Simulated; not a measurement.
# Sc3Mn3Si3, HSE06: a self-consistent calculation at fixed positions

Program: an electronic-structure code (development build), plane waves with its own PAW datasets. The cell is a known structure type with other elements put in, then strained and with its atoms displaced. It was generated, and needn't be a real material.

## Input

Lengths are in Å, energies in eV and positions fractional. Keys for the starting density, mixing and convergence are left out.

```yaml
crystal:
  lattice:
    - [6.354088, -0.009678, 0.028041]
    - [-3.185425, 5.507481, -0.273607]
    - [0.015528, -0.16599, 3.598601]
  atoms:
    - { symbol: Sc, position: [0.611717, 0.996077, 0.482231] }
    - { symbol: Sc, position: [0.424996, 0.401911, 0.526847] }
    - { symbol: Sc, position: [0.041952, 0.589409, 0.467847] }
    - { symbol: Mn, position: [0.231068, 0.026501, 0.985619] }
    - { symbol: Mn, position: [0.751069, 0.761357, 0.028161] }
    - { symbol: Mn, position: [0.00375, 0.271081, 0.947298] }
    - { symbol: Si, position: [0.29569, 0.666723, 0.984043] }
    - { symbol: Si, position: [0.676412, 0.386524, 0.045084] }
    - { symbol: Si, position: [0.983807, 0.98568, 0.496722] }
kpoints:
  mp_grid: { grid: [2, 2, 3], shift: [0, 0, 0] }
magnetization:
  spin_polarized: false
scf:
  occupations: { method: methfessel_paxton, width: 0.0153 }
hamiltonian:
  pseudopotentials: { kind: paw }
  xc: hse06
basis:
  ecutwfc: 420
```

## Result

The hybrid ran on the mesh above. Its free energy and density were then corrected to a 4×4×5 mesh, by adding the change that a PBE run showed between the two meshes.

- Free energy: -20006.2480 eV per cell, -2222.9164 eV per atom (its zero depends on the PAW datasets)
- Valence electrons: 90
- k-points at the start of the run: 8
- Spin: not polarised

Electrons near each atom are the smooth valence density's integral over a sphere (radii in Å: Sc 1.40, Mn 1.40, Si 1.40). The spheres may overlap, only waves up to 11 Å⁻¹ are summed, and the values aren't ionic charges.

| Atom | Electrons |
|---|---|
| Sc 1 | 9.84 |
| Sc 2 | 9.92 |
| Sc 3 | 10.18 |
| Mn 4 | 14.90 |
| Mn 5 | 15.18 |
| Mn 6 | 15.06 |
| Si 7 | 4.06 |
| Si 8 | 3.95 |
| Si 9 | 4.27 |

Long-wave Fourier components of the smooth valence density, as its integral over the cell times exp(-iG·r), in electrons:

| h k l | d, Å | Re | Im |
|---|---|---|---|
| 1 -1 0 | 5.504 | 9.30 | 2.75 |
| 1 0 0 | 5.492 | 9.54 | -0.74 |
| 0 1 0 | 5.485 | 5.52 | -1.44 |
| 0 0 1 | 3.587 | 13.9 | 1.34 |
| 2 -1 0 | 3.177 | -19.9 | 9.46 |
| 1 -2 0 | 3.173 | -5.94 | -7.86 |
| 1 1 0 | 3.166 | -15.9 | -5.60 |
| 0 1 -1 | 3.139 | 4.59 | -0.96 |
| 1 -1 1 | 3.082 | 12.0 | -0.39 |
| 1 0 -1 | 3.058 | 9.72 | -2.14 |
| 1 0 1 | 2.950 | 17.4 | 1.90 |
| 1 -1 -1 | 2.933 | 16.9 | -1.94 |
| 0 1 1 | 2.881 | 17.4 | -0.93 |
| 2 -2 0 | 2.752 | 3.09 | -10.9 |

This state isn't known to be the ground state.
